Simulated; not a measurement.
# Ca2Ti2O6, r2SCANh: a self-consistent calculation at fixed positions

Program: an electronic-structure code (development build), plane waves with its own PAW datasets. The cell is a known structure type with other elements put in, at an estimated volume. It was generated, and needn't be a real material.

## Input

Lengths are in Å, energies in eV and positions fractional. Keys for the starting density, mixing and convergence are left out.

```yaml
crystal:
  lattice:
    - [5.507255, 0.0, 0.0]
    - [-2.753627, 4.769426, 0.0]
    - [-2.753627, 1.589809, 5.08397]
  atoms:
    - { symbol: Ca, position: [0.35542, 0.64458, 0.06626] }
    - { symbol: Ca, position: [0.64458, 0.35542, 0.93374] }
    - { symbol: Ti, position: [0.14645, 0.85355, 0.43935] }
    - { symbol: Ti, position: [0.85355, 0.14645, 0.56065] }
    - { symbol: O, position: [0.5623, 0.7786, 0.73455] }
    - { symbol: O, position: [0.2214, 0.04915, 0.73455] }
    - { symbol: O, position: [0.95085, 0.4377, 0.73455] }
    - { symbol: O, position: [0.4377, 0.2214, 0.26545] }
    - { symbol: O, position: [0.7786, 0.95085, 0.26545] }
    - { symbol: O, position: [0.04915, 0.5623, 0.26545] }
kpoints:
  mp_grid: { grid: [2, 2, 2], shift: [0, 0, 0] }
magnetization:
  spin_polarized: false
scf:
  occupations: { method: fermi_dirac }
hamiltonian:
  pseudopotentials: { kind: paw }
  xc: r2scanh
basis:
  ecutwfc: 500
```

## Result

The hybrid ran on the mesh above. Its free energy and density were then corrected to a 4×4×4 mesh, by adding the change that an r2SCAN run showed between the two meshes.

- Free energy: -12077.4027 eV per cell, -1207.7403 eV per atom (its zero depends on the PAW datasets)
- Valence electrons: 80
- k-points at the start of the run: 4
- Spin: not polarised

Electrons near each atom are the smooth valence density's integral over a sphere (radii in Å: Ca 1.40, Ti 1.40, O 0.95). The spheres may overlap, only waves up to 11 Å⁻¹ are summed, and the values aren't ionic charges.

| Atom | Electrons |
|---|---|
| Ca 1 | 8.68 |
| Ca 2 | 8.68 |
| Ti 3 | 10.89 |
| Ti 4 | 10.89 |
| O 5 | 5.69 |
| O 6 | 5.69 |
| O 7 | 5.69 |
| O 8 | 5.69 |
| O 9 | 5.69 |
| O 10 | 5.69 |

Long-wave Fourier components of the smooth valence density, as the integral over the cell of the density times exp(-iG·r), in electrons:

| h k l | d, Å | Re | Im |
|---|---|---|---|
| 0 0 1 | 5.084 | -6.66 | 0.00 |
| 1 0 0 | 4.552 | 4.14 | 0.00 |
| 1 -1 -1 | 4.552 | 4.14 | 0.00 |
| 0 1 0 | 4.552 | 4.14 | 0.00 |
| 1 0 -1 | 4.044 | -11.2 | 0.00 |
| 1 -1 0 | 4.044 | -11.2 | 0.00 |
| 0 1 1 | 4.044 | -11.2 | 0.00 |
| 0 1 -1 | 2.978 | -19.4 | 0.00 |
| 1 0 1 | 2.978 | -19.4 | 0.00 |
| 1 -1 -2 | 2.978 | -19.4 | 0.00 |
| 2 -1 -1 | 2.754 | 11.3 | 0.00 |
| 1 1 0 | 2.754 | 11.3 | 0.00 |
| 1 -2 -1 | 2.754 | 11.3 | 0.00 |
| 1 0 -2 | 2.570 | -0.92 | 0.00 |

This state isn't known to be the ground state.
